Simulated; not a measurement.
# Au2RhLu, a composed functional: a self-consistent calculation at fixed positions

Program: an electronic-structure code (development build), plane waves with its own PAW datasets. The cell is a known structure type with other elements put in, then strained and with its atoms displaced. It was generated, and needn't be a real material.

## Input

Lengths are in Å, energies in eV and positions fractional. Keys for the starting density, mixing and convergence are left out.

```yaml
crystal:
  lattice:
    - [0.052205, 3.190108, 3.263673]
    - [3.159925, 0.041893, 3.273984]
    - [3.230676, 3.27117, -0.028857]
  atoms:
    - { symbol: Au, position: [0.126263, 0.26073, 0.317675] }
    - { symbol: Au, position: [0.725774, 0.840059, 0.747344] }
    - { symbol: Rh, position: [0.115467, 0.939806, 0.003767] }
    - { symbol: Lu, position: [0.422643, 0.538061, 0.519056] }
kpoints:
  mp_grid: { grid: [3, 3, 3], shift: [0, 0, 0] }
magnetization:
  spin_polarized: false
scf:
  occupations: { method: fermi_dirac }
hamiltonian:
  pseudopotentials: { kind: paw }
  xc:
    exchange: pbe
    correlation: pbe
    exx: { coeff: 0.368, omega: 0.285 }
basis:
  ecutwfc: 420
```

## Result

The hybrid ran on the mesh above. Its free energy and density were then corrected to a 5×5×5 mesh, by adding the change that a PBE run showed between the two meshes.

- Free energy: -47444.7059 eV per cell, -11861.1765 eV per atom (its zero depends on the PAW datasets)
- Valence electrons: 80
- k-points at the start of the run: 14
- Spin: not polarised

Electrons near each atom are the smooth valence density's integral over a sphere (radii in Å: Au 1.40, Rh 1.40, Lu 1.40). The spheres may overlap, only waves up to 11 Å⁻¹ are summed, and the values aren't ionic charges.

| Atom | Electrons |
|---|---|
| Au 1 | 18.26 |
| Au 2 | 18.39 |
| Rh 3 | 16.73 |
| Lu 4 | 23.28 |

Long-wave Fourier components of the smooth valence density, as its integral over the cell times exp(-iG·r), in electrons:

| h k l | d, Å | Re | Im |
|---|---|---|---|
| 0 0 1 | 3.788 | -12.5 | 3.25 |
| 1 1 1 | 3.744 | -16.6 | -6.52 |
| 0 1 0 | 3.676 | -0.54 | 7.05 |
| 1 0 0 | 3.661 | -0.02 | -13.4 |
| 1 1 0 | 3.283 | 7.30 | -2.68 |
| 1 0 1 | 3.208 | 1.06 | -7.77 |
| 0 1 1 | 3.167 | 5.86 | 9.95 |
| 0 1 -1 | 2.308 | 37.2 | -0.26 |
| 1 1 2 | 2.299 | 38.6 | -7.49 |
| 1 0 -1 | 2.286 | 29.5 | 12.1 |
| 2 1 1 | 2.281 | 27.8 | 6.41 |
| 1 2 1 | 2.273 | 35.4 | -6.71 |
| 1 -1 0 | 2.212 | 25.4 | 13.8 |
| 1 1 -1 | 1.986 | 3.90 | -3.17 |

This state isn't known to be the ground state.
